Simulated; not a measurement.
# Ge6SnK2, LDA: a self-consistent calculation at fixed positions

Program: an electronic-structure code (development build), plane waves with its own PAW datasets. The cell is a known structure type with other elements put in, at an estimated volume. It was generated, and needn't be a real material.

## Input

Lengths are in Å, energies in eV and positions fractional. Keys for the starting density, mixing and convergence are left out.

```yaml
crystal:
  lattice:
    - [0.0, 4.620431, 4.620431]
    - [4.620431, 0.0, 4.620431]
    - [4.620431, 4.620431, 0.0]
  atoms:
    - { symbol: Ge, position: [0.74535, 0.25465, 0.25465] }
    - { symbol: Ge, position: [0.25465, 0.74535, 0.25465] }
    - { symbol: Ge, position: [0.25465, 0.74535, 0.74535] }
    - { symbol: Ge, position: [0.74535, 0.25465, 0.74535] }
    - { symbol: Ge, position: [0.25465, 0.25465, 0.74535] }
    - { symbol: Ge, position: [0.74535, 0.74535, 0.25465] }
    - { symbol: Sn, position: [0.5, 0.5, 0.5] }
    - { symbol: K, position: [0.25, 0.25, 0.25] }
    - { symbol: K, position: [0.75, 0.75, 0.75] }
kpoints:
  mp_grid: { grid: [4, 4, 4], shift: [0.0, 0.0, 0.0] }
magnetization:
  spin_polarized: false
scf:
  occupations: { method: fermi_dirac }
  lower_state_search: "off"
hamiltonian:
  pseudopotentials: { kind: paw }
  xc: lda
basis:
  ecutwfc: 420
```

## Result

- Free energy: -34157.2431 eV per cell, -3795.2492 eV per atom (its zero depends on the PAW datasets)
- Energy extrapolated to zero smearing: -34157.1482 eV per cell
- Valence electrons: 116
- k-points at the start of the run: 8
- Spin: not polarised

Electrons near each atom are the smooth valence density's integral over a sphere (radii in Å: Ge 1.40, Sn 1.40, K 1.40). The spheres may overlap, only waves up to 11 Å⁻¹ are summed, and the values aren't ionic charges.

| Atom | Electrons |
|---|---|
| Ge 1 | 12.91 |
| Ge 2 | 12.91 |
| Ge 3 | 12.91 |
| Ge 4 | 12.91 |
| Ge 5 | 12.91 |
| Ge 6 | 12.91 |
| Sn 7 | 13.58 |
| K 8 | 7.92 |
| K 9 | 7.92 |

Long-wave Fourier components of the smooth valence density, as its integral over the cell times exp(-iG·r), in electrons:

| h k l | d, Å | Re | Im |
|---|---|---|---|
| 0 0 1 | 5.335 | -13.6 | 0.00 |
| 0 1 0 | 5.335 | -13.6 | 0.00 |
| 1 0 0 | 5.335 | -13.6 | 0.00 |
| 1 1 1 | 5.335 | -13.6 | 0.00 |
| 1 1 0 | 4.620 | 20.7 | 0.00 |
| 0 1 1 | 4.620 | 20.7 | 0.00 |
| 1 0 1 | 4.620 | 20.7 | 0.00 |
| 1 -1 0 | 3.267 | -0.61 | 0.00 |
| 0 1 -1 | 3.267 | -0.61 | 0.00 |
| 1 0 -1 | 3.267 | -0.61 | 0.00 |
| 1 1 2 | 3.267 | -0.61 | 0.00 |
| 1 2 1 | 3.267 | -0.61 | 0.00 |
| 2 1 1 | 3.267 | -0.61 | 0.00 |
| 0 1 2 | 2.786 | -7.11 | 0.00 |

This state isn't known to be the ground state.
